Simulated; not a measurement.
# Cr2N2O6, r2SCAN: a self-consistent calculation at fixed positions

Program: an electronic-structure code (development build), plane waves with its own PAW datasets. The cell is a known structure type with other elements put in, at an estimated volume. It was generated, and needn't be a real material.

## Input

Lengths are in Å, energies in eV and positions fractional. Keys for the starting density, mixing and convergence are left out.

```yaml
crystal:
  lattice:
    - [2.40303309, 4.16217079, 0.0]
    - [-2.40303309, 4.16217079, 0.0]
    - [-2.40303309, 1.38738656, 5.24528295]
  atoms:
    - { symbol: Cr, position: [0.0, 0.0, 0.0] }
    - { symbol: Cr, position: [0.5, 0.0, 0.5] }
    - { symbol: "N", position: [0.25, 0.5, 0.75] }
    - { symbol: "N", position: [0.75, 0.5, 0.25] }
    - { symbol: O, position: [0.5241, 0.2259, 0.75] }
    - { symbol: O, position: [0.25, 0.7741, 0.75] }
    - { symbol: O, position: [0.9759, 0.5, 0.75] }
    - { symbol: O, position: [0.4759, 0.7741, 0.25] }
    - { symbol: O, position: [0.75, 0.2259, 0.25] }
    - { symbol: O, position: [0.0241, 0.5, 0.25] }
kpoints:
  mp_grid: { grid: [5, 5, 4], shift: [0.0, 0.5, 0.5] }
magnetization:
  spin_polarized: false
scf:
  occupations: { method: fermi_dirac, width: 0.0441 }
  lower_state_search: "off"
hamiltonian:
  pseudopotentials: { kind: paw }
  xc: r2scan
basis:
  ecutwfc: 500
```

## Result

- Free energy: -10931.5145 eV per cell, -1093.1515 eV per atom (its zero depends on the PAW datasets)
- Energy extrapolated to zero smearing: -10931.4628 eV per cell
- Valence electrons: 74
- k-points at the start of the run: 30
- Spin: not polarised

Electrons near each atom are the smooth valence density's integral over a sphere (radii in Å: Cr 1.40, N 1.02, O 0.95). The spheres may overlap, only waves up to 11 Å⁻¹ are summed, and the values aren't ionic charges.

| Atom | Electrons |
|---|---|
| Cr 1 | 13.06 |
| Cr 2 | 13.06 |
| N 3 | 6.20 |
| N 4 | 6.20 |
| O 5 | 5.90 |
| O 6 | 5.90 |
| O 7 | 5.90 |
| O 8 | 5.90 |
| O 9 | 5.90 |
| O 10 | 5.90 |

Long-wave Fourier components of the smooth valence density, as its integral over the cell times exp(-iG·r), in electrons:

| h k l | d, Å | Re | Im |
|---|---|---|---|
| 1 1 1 | 3.679 | 7.14 | 0.00 |
| 0 1 0 | 3.679 | 7.14 | 0.00 |
| 1 0 -1 | 3.679 | 7.14 | 0.00 |
| 1 1 -1 | 2.859 | 29.6 | 0.00 |
| 1 0 1 | 2.859 | 29.6 | 0.00 |
| 0 1 2 | 2.859 | 29.6 | 0.00 |
| 0 0 2 | 2.623 | -11.7 | 0.00 |
| 1 2 1 | 2.403 | 11.4 | 0.00 |
| 2 1 0 | 2.403 | 11.4 | 0.00 |
| 1 -1 -1 | 2.403 | 11.4 | 0.00 |
| 2 1 -1 | 2.185 | -15.3 | 0.00 |
| 1 2 0 | 2.185 | 15.3 | 0.00 |
| 1 2 2 | 2.185 | -15.3 | 0.00 |
| 2 1 1 | 2.185 | 15.3 | 0.00 |

This state isn't known to be the ground state.
